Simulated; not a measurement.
# Au7K4Ge2, a composed functional: a self-consistent calculation at fixed positions

Program: an electronic-structure code (development build), plane waves with its own PAW datasets. The cell matches entry 1510586 of the Crystallography Open Database, at 0.982 times its volume per atom.

## Input

Lengths are in Å, energies in eV and positions fractional. Keys for the starting density, mixing and convergence are left out.

```yaml
crystal:
  lattice:
    - [6.371345, 0.0, 0.0]
    - [-3.185672, 5.517747, 0.0]
    - [0.0, -3.678495, 9.24645]
  atoms:
    - { symbol: Au, position: [0.0, 0.0, 0.0] }
    - { symbol: K, position: [0.189, 0.378, 0.567] }
    - { symbol: K, position: [0.811, 0.622, 0.433] }
    - { symbol: Au, position: [0.77663, 0.98606, 0.76269] }
    - { symbol: Au, position: [0.77663, 0.55326, 0.76269] }
    - { symbol: Au, position: [0.20943, 0.98606, 0.76269] }
    - { symbol: Au, position: [0.22337, 0.01394, 0.23731] }
    - { symbol: Au, position: [0.79057, 0.01394, 0.23731] }
    - { symbol: Au, position: [0.22337, 0.44674, 0.23731] }
    - { symbol: Ge, position: [0.4551, 0.9102, 0.3653] }
    - { symbol: Ge, position: [0.5449, 0.0898, 0.6347] }
    - { symbol: K, position: [0.3144, 0.6288, 0.9432] }
    - { symbol: K, position: [0.6856, 0.3712, 0.0568] }
kpoints:
  mp_grid: { grid: [4, 4, 2], shift: [0.0, 0.0, 0.5] }
magnetization:
  spin_polarized: false
scf:
  occupations: { method: fermi_dirac, width: 0.0248 }
  lower_state_search: "off"
hamiltonian:
  pseudopotentials: { kind: paw }
  xc: { exchange: r2scan, correlation: pbesol }
basis:
  ecutwfc: 500
```

## Result

- Free energy: -107046.2749 eV per cell, -8234.3288 eV per atom (its zero depends on the PAW datasets)
- Energy extrapolated to zero smearing: -107046.2736 eV per cell
- Valence electrons: 197
- k-points at the start of the run: 10
- Spin: not polarised

Electrons near each atom are the smooth valence density's integral over a sphere (radii in Å: Au 1.40, K 1.40, Ge 1.40). The spheres may overlap, only waves up to 11 Å⁻¹ are summed, and the values aren't ionic charges.

| Atom | Electrons |
|---|---|
| Au 1 | 18.00 |
| K 2 | 7.84 |
| K 3 | 7.84 |
| Au 4 | 17.98 |
| Au 5 | 17.98 |
| Au 6 | 17.98 |
| Au 7 | 17.98 |
| Au 8 | 17.98 |
| Au 9 | 17.98 |
| Ge 10 | 13.34 |
| Ge 11 | 13.34 |
| K 12 | 7.85 |
| K 13 | 7.85 |

Long-wave Fourier components of the smooth valence density, as its integral over the cell times exp(-iG·r), in electrons:

| h k l | d, Å | Re | Im |
|---|---|---|---|
| 0 0 1 | 9.246 | 9.29 | 0.00 |
| 0 1 -1 | 5.412 | 11.3 | 0.00 |
| 1 0 0 | 5.412 | 11.3 | 0.00 |
| 1 -1 0 | 5.412 | 11.3 | 0.00 |
| 0 1 0 | 5.127 | 50.2 | 0.00 |
| 1 0 -1 | 5.127 | 50.2 | 0.00 |
| 1 -1 1 | 5.127 | 50.2 | 0.00 |
| 0 0 2 | 4.623 | -59.6 | 0.00 |
| 0 1 -2 | 4.318 | -3.92 | 0.00 |
| 1 0 1 | 4.318 | -3.92 | 0.00 |
| 1 -1 -1 | 4.318 | -3.92 | 0.00 |
| 0 1 1 | 3.912 | -0.67 | 0.00 |
| 1 -1 2 | 3.912 | -0.67 | 0.00 |
| 1 0 -2 | 3.912 | -0.67 | 0.00 |

This state isn't known to be the ground state.
